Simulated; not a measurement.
# F4Pb, a composed functional: a self-consistent calculation at fixed positions

Program: an electronic-structure code (development build), plane waves with its own PAW datasets. The cell matches entry 1528583 of the Crystallography Open Database, at 1.043 times its volume per atom.

## Input

Lengths are in Å, energies in eV and positions fractional. Keys for the starting density, mixing and convergence are left out.

```yaml
crystal:
  lattice:
    - [-2.15325367, 2.15325367, 4.07125665]
    - [2.15325367, -2.15325367, 4.07125665]
    - [2.15325367, 2.15325367, -4.07125665]
  atoms:
    - { symbol: F, position: [0.245, 0.245, 0.0] }
    - { symbol: F, position: [0.755, 0.755, 0.0] }
    - { symbol: F, position: [0.5, 0.0, 0.5] }
    - { symbol: F, position: [0.0, 0.5, 0.5] }
    - { symbol: Pb, position: [0.0, 0.0, 0.0] }
kpoints:
  mp_grid: { grid: [5, 5, 6], shift: [0.5, 0.5, 0.5] }
magnetization:
  spin_polarized: false
scf:
  occupations: { method: cold, width: 0.1679 }
  lower_state_search: "off"
hamiltonian:
  pseudopotentials: { kind: paw }
  xc: { exchange: r2scan, correlation: pbe }
basis:
  ecutwfc: 500
```

## Result

- Free energy: -15156.9692 eV per cell, -3031.3938 eV per atom (its zero depends on the PAW datasets)
- Energy extrapolated to zero smearing: -15156.9692 eV per cell
- Valence electrons: 42
- k-points at the start of the run: 45
- Spin: not polarised

Electrons near each atom are the smooth valence density's integral over a sphere (radii in Å: F 0.96, Pb 1.40). The spheres may overlap, only waves up to 11 Å⁻¹ are summed, and the values aren't ionic charges.

| Atom | Electrons |
|---|---|
| F 1 | 6.69 |
| F 2 | 6.69 |
| F 3 | 6.75 |
| F 4 | 6.75 |
| Pb 5 | 12.04 |

Long-wave Fourier components of the smooth valence density, as its integral over the cell times exp(-iG·r), in electrons:

| h k l | d, Å | Re | Im |
|---|---|---|---|
| 1 1 -1 | 4.071 | 9.20 | 0.00 |
| 0 1 0 | 3.807 | 9.27 | 0.00 |
| 0 1 -1 | 3.807 | 9.27 | 0.00 |
| 1 0 0 | 3.807 | 9.27 | 0.00 |
| 1 0 -1 | 3.807 | 9.27 | 0.00 |
| 0 0 1 | 3.045 | 7.40 | 0.00 |
| 1 -1 0 | 3.045 | 7.40 | 0.00 |
| 0 2 -1 | 2.438 | -13.2 | 0.00 |
| 1 1 0 | 2.438 | -13.2 | 0.00 |
| 1 1 -2 | 2.438 | -13.2 | 0.00 |
| 2 0 -1 | 2.438 | -13.2 | 0.00 |
| 1 2 -2 | 2.296 | 4.53 | 0.00 |
| 1 2 -1 | 2.296 | 4.53 | 0.00 |
| 2 1 -2 | 2.296 | 4.53 | 0.00 |

This state isn't known to be the ground state.
